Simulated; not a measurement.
# Eu4Sn2Ga8, PBE: a self-consistent calculation at fixed positions

Program: an electronic-structure code (development build), plane waves with its own PAW datasets. The cell is disordered. It was generated, and needn't be a real material.

## Input

Lengths are in Å, energies in eV and positions fractional. Keys for the starting density, mixing and convergence are left out.

```yaml
crystal:
  lattice:
    - [6.763953, -0.28829, -0.511219]
    - [1.984946, 7.21203, -0.341714]
    - [-0.229455, -0.319236, 7.678933]
  atoms:
    - { symbol: Eu, position: [0.541165, 0.143964, 0.16828] }
    - { symbol: Eu, position: [0.603259, 0.704945, 0.935757] }
    - { symbol: Eu, position: [0.045213, 0.356572, 0.994971] }
    - { symbol: Eu, position: [0.123453, 0.304764, 0.507032] }
    - { symbol: Sn, position: [0.123994, 0.732501, 0.563965] }
    - { symbol: Sn, position: [0.431267, 0.544372, 0.348457] }
    - { symbol: Ga, position: [0.189371, 0.714852, 0.071447] }
    - { symbol: Ga, position: [0.447145, 0.349187, 0.821145] }
    - { symbol: Ga, position: [0.763676, 0.701965, 0.350653] }
    - { symbol: Ga, position: [0.677057, 0.286219, 0.551877] }
    - { symbol: Ga, position: [0.576882, 0.009535, 0.684198] }
    - { symbol: Ga, position: [0.956099, 0.04895, 0.732765] }
    - { symbol: Ga, position: [0.002558, 0.031592, 0.196301] }
    - { symbol: Ga, position: [0.3452, 0.912531, 0.385192] }
kpoints:
  mp_grid: { grid: [3, 3, 3], shift: [0.5, 0.0, 0.0] }
magnetization:
  spin_polarized: false
scf:
  occupations: { method: fermi_dirac }
  lower_state_search: "off"
hamiltonian:
  pseudopotentials: { kind: paw }
  xc: pbe
basis:
  ecutwfc: 420
```

## Result

- Free energy: -77352.9638 eV per cell, -5525.2117 eV per atom (its zero depends on the PAW datasets)
- Energy extrapolated to zero smearing: -77351.1995 eV per cell
- Valence electrons: 200
- k-points at the start of the run: 14
- Spin: not polarised

Electrons near each atom are the smooth valence density's integral over a sphere (radii in Å: Eu 1.40, Sn 1.40, Ga 1.40). The spheres may overlap, only waves up to 11 Å⁻¹ are summed, and the values aren't ionic charges.

| Atom | Electrons |
|---|---|
| Eu 1 | 14.76 |
| Eu 2 | 14.74 |
| Eu 3 | 14.74 |
| Eu 4 | 14.77 |
| Sn 5 | 12.27 |
| Sn 6 | 12.39 |
| Ga 7 | 11.90 |
| Ga 8 | 11.96 |
| Ga 9 | 11.80 |
| Ga 10 | 12.02 |
| Ga 11 | 11.94 |
| Ga 12 | 11.95 |
| Ga 13 | 11.93 |
| Ga 14 | 12.06 |

Long-wave Fourier components of the smooth valence density, as its integral over the cell times exp(-iG·r), in electrons:

| h k l | d, Å | Re | Im |
|---|---|---|---|
| 0 0 1 | 7.628 | -11.3 | -7.99 |
| 0 1 0 | 7.274 | 6.91 | -6.25 |
| 1 0 0 | 6.589 | -8.68 | -9.22 |
| 1 1 0 | 5.522 | 9.49 | 5.98 |
| 0 1 -1 | 5.465 | -21.5 | 1.76 |
| 1 0 -1 | 5.209 | 10.1 | 1.25 |
| 0 1 1 | 5.084 | 10.1 | 2.55 |
| 1 0 1 | 4.790 | -9.31 | 2.52 |
| 1 1 -1 | 4.767 | 4.31 | -0.79 |
| 1 -1 0 | 4.425 | 0.21 | 12.3 |
| 1 1 1 | 4.228 | -15.4 | -1.90 |
| 1 -1 -1 | 3.849 | 16.0 | 9.90 |
| 0 0 2 | 3.814 | 9.96 | -2.02 |
| 1 -1 1 | 3.806 | -1.67 | 12.0 |

This state isn't known to be the ground state.
